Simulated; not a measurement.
# Pd4Pb2La4, r2SCAN: a self-consistent calculation at fixed positions

Program: an electronic-structure code (development build), plane waves with its own PAW datasets. The cell matches entry 1532870 of the Crystallography Open Database, at 1.003 times its volume per atom.

## Input

Lengths are in Å, energies in eV and positions fractional. Keys for the starting density, mixing and convergence are left out.

```yaml
crystal:
  lattice:
    - [7.958144, 0.0, 0.0]
    - [0.0, 7.958144, 0.0]
    - [0.0, 0.0, 3.937185]
  atoms:
    - { symbol: Pd, position: [0.3767, 0.8767, 0.0] }
    - { symbol: Pd, position: [0.1233, 0.3767, 0.0] }
    - { symbol: Pd, position: [0.6233, 0.1233, 0.0] }
    - { symbol: Pd, position: [0.8767, 0.6233, 0.0] }
    - { symbol: Pb, position: [0.0, 0.0, 0.0] }
    - { symbol: Pb, position: [0.5, 0.5, 0.0] }
    - { symbol: La, position: [0.1778, 0.6778, 0.5] }
    - { symbol: La, position: [0.3222, 0.1778, 0.5] }
    - { symbol: La, position: [0.8222, 0.3222, 0.5] }
    - { symbol: La, position: [0.6778, 0.8222, 0.5] }
kpoints:
  mp_grid: { grid: [3, 3, 5], shift: [0.5, 0.5, 0.5] }
magnetization:
  spin_polarized: false
scf:
  occupations: { method: fermi_dirac }
  lower_state_search: "off"
hamiltonian:
  pseudopotentials: { kind: paw }
  xc: r2scan
basis:
  ecutwfc: 500
```

## Result

- Free energy: -76852.6337 eV per cell, -7685.2634 eV per atom (its zero depends on the PAW datasets)
- Energy extrapolated to zero smearing: -76852.5481 eV per cell
- Valence electrons: 144
- k-points at the start of the run: 9
- Spin: not polarised

Electrons near each atom are the smooth valence density's integral over a sphere (radii in Å: Pd 1.40, Pb 1.40, La 1.40). The spheres may overlap, only waves up to 11 Å⁻¹ are summed, and the values aren't ionic charges.

| Atom | Electrons |
|---|---|
| Pd 1 | 17.39 |
| Pd 2 | 17.39 |
| Pd 3 | 17.39 |
| Pd 4 | 17.39 |
| Pb 5 | 12.11 |
| Pb 6 | 12.11 |
| La 7 | 8.22 |
| La 8 | 8.22 |
| La 9 | 8.22 |
| La 10 | 8.22 |

Long-wave Fourier components of the smooth valence density, as its integral over the cell times exp(-iG·r), in electrons:

| h k l | d, Å | Re | Im |
|---|---|---|---|
| 1 1 0 | 5.627 | -15.5 | 0.00 |
| 1 -1 0 | 5.627 | -15.5 | 0.00 |
| 0 2 0 | 3.979 | 5.91 | 0.00 |
| 2 0 0 | 3.979 | 5.91 | 0.00 |
| 0 0 1 | 3.937 | 51.7 | 0.00 |
| 1 2 0 | 3.559 | 22.3 | 0.00 |
| 1 -2 0 | 3.559 | -22.3 | 0.00 |
| 2 1 0 | 3.559 | -22.3 | 0.00 |
| 2 -1 0 | 3.559 | 22.3 | 0.00 |
| 1 1 1 | 3.226 | -5.65 | 0.00 |
| 1 1 -1 | 3.226 | -5.65 | 0.00 |
| 1 -1 1 | 3.226 | -5.65 | 0.00 |
| 1 -1 -1 | 3.226 | -5.65 | 0.00 |
| 2 2 0 | 2.814 | 19.4 | 0.00 |

This state isn't known to be the ground state.
